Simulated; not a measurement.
# Bi2O4Br2Sr2, PBE0: a self-consistent calculation at fixed positions

Program: an electronic-structure code (development build), plane waves with its own PAW datasets. The cell is strained, with displaced atoms. It was generated, and needn't be a real material.

## Input

Lengths are in Å, energies in eV and positions fractional. Keys for the starting density, mixing and convergence are left out.

```yaml
crystal:
  lattice:
    - [5.708967, -0.190334, 0.180376]
    - [3.066093, -6.523986, -0.015933]
    - [-0.176574, -0.093439, -5.45648]
  atoms:
    - { symbol: Bi, position: [0.076471, 0.815045, 0.733344] }
    - { symbol: Bi, position: [0.906085, 0.161133, 0.251348] }
    - { symbol: O, position: [0.243593, 0.011221, 0.994518] }
    - { symbol: O, position: [0.756705, 0.990859, 0.510243] }
    - { symbol: O, position: [0.735624, 0.018412, 0.008125] }
    - { symbol: O, position: [0.220333, 0.991099, 0.522405] }
    - { symbol: Br, position: [0.737563, 0.515989, 0.77266] }
    - { symbol: Br, position: [0.254347, 0.473924, 0.227781] }
    - { symbol: Sr, position: [0.408673, 0.213632, 0.755373] }
    - { symbol: Sr, position: [0.596313, 0.812113, 0.252107] }
kpoints:
  mp_grid: { grid: [3, 2, 2], shift: [0, 0, 0] }
magnetization:
  spin_polarized: false
scf:
  occupations: { method: fermi_dirac }
hamiltonian:
  pseudopotentials: { kind: paw }
  xc: pbe0
basis:
  ecutwfc: 420
```

## Result

The hybrid ran on the mesh above. Its free energy and density were then corrected to a 4×3×4 mesh, by adding the change that a PBE run showed between the two meshes.

- Free energy: -39734.5818 eV per cell, -3973.4582 eV per atom (its zero depends on the PAW datasets)
- Valence electrons: 88
- k-points at the start of the run: 8
- Spin: not polarised

Electrons near each atom are the smooth valence density's integral over a sphere (radii in Å: Bi 1.40, O 0.95, Br 1.40, Sr 1.40). The spheres may overlap, only waves up to 11 Å⁻¹ are summed, and the values aren't ionic charges.

| Atom | Electrons |
|---|---|
| Bi 1 | 12.81 |
| Bi 2 | 12.80 |
| O 3 | 5.67 |
| O 4 | 5.81 |
| O 5 | 5.76 |
| O 6 | 5.73 |
| Br 7 | 6.13 |
| Br 8 | 6.14 |
| Sr 9 | 8.21 |
| Sr 10 | 8.20 |

Long-wave Fourier components of the smooth valence density, as the integral over the cell of the density times exp(-iG·r), in electrons:

| h k l | d, Å | Re | Im |
|---|---|---|---|
| 0 1 0 | 6.415 | 28.0 | -0.35 |
| 0 0 1 | 5.446 | 0.51 | 0.99 |
| 1 1 0 | 5.338 | 8.52 | 3.70 |
| 1 0 0 | 5.076 | 8.00 | 1.30 |
| 0 1 1 | 4.229 | -8.97 | -4.25 |
| 0 1 -1 | 4.078 | 5.56 | -1.40 |
| 1 1 -1 | 3.903 | 6.32 | -0.60 |
| 1 0 -1 | 3.856 | -11.7 | -0.29 |
| 1 1 1 | 3.727 | -10.5 | -0.64 |
| 1 0 1 | 3.585 | 6.52 | 0.43 |
| 1 2 0 | 3.536 | 5.31 | -0.72 |
| 1 -1 0 | 3.312 | 3.65 | 0.21 |
| 0 2 0 | 3.208 | 7.44 | -0.39 |
| 1 2 -1 | 2.980 | 28.2 | 1.26 |

This state isn't known to be the ground state.
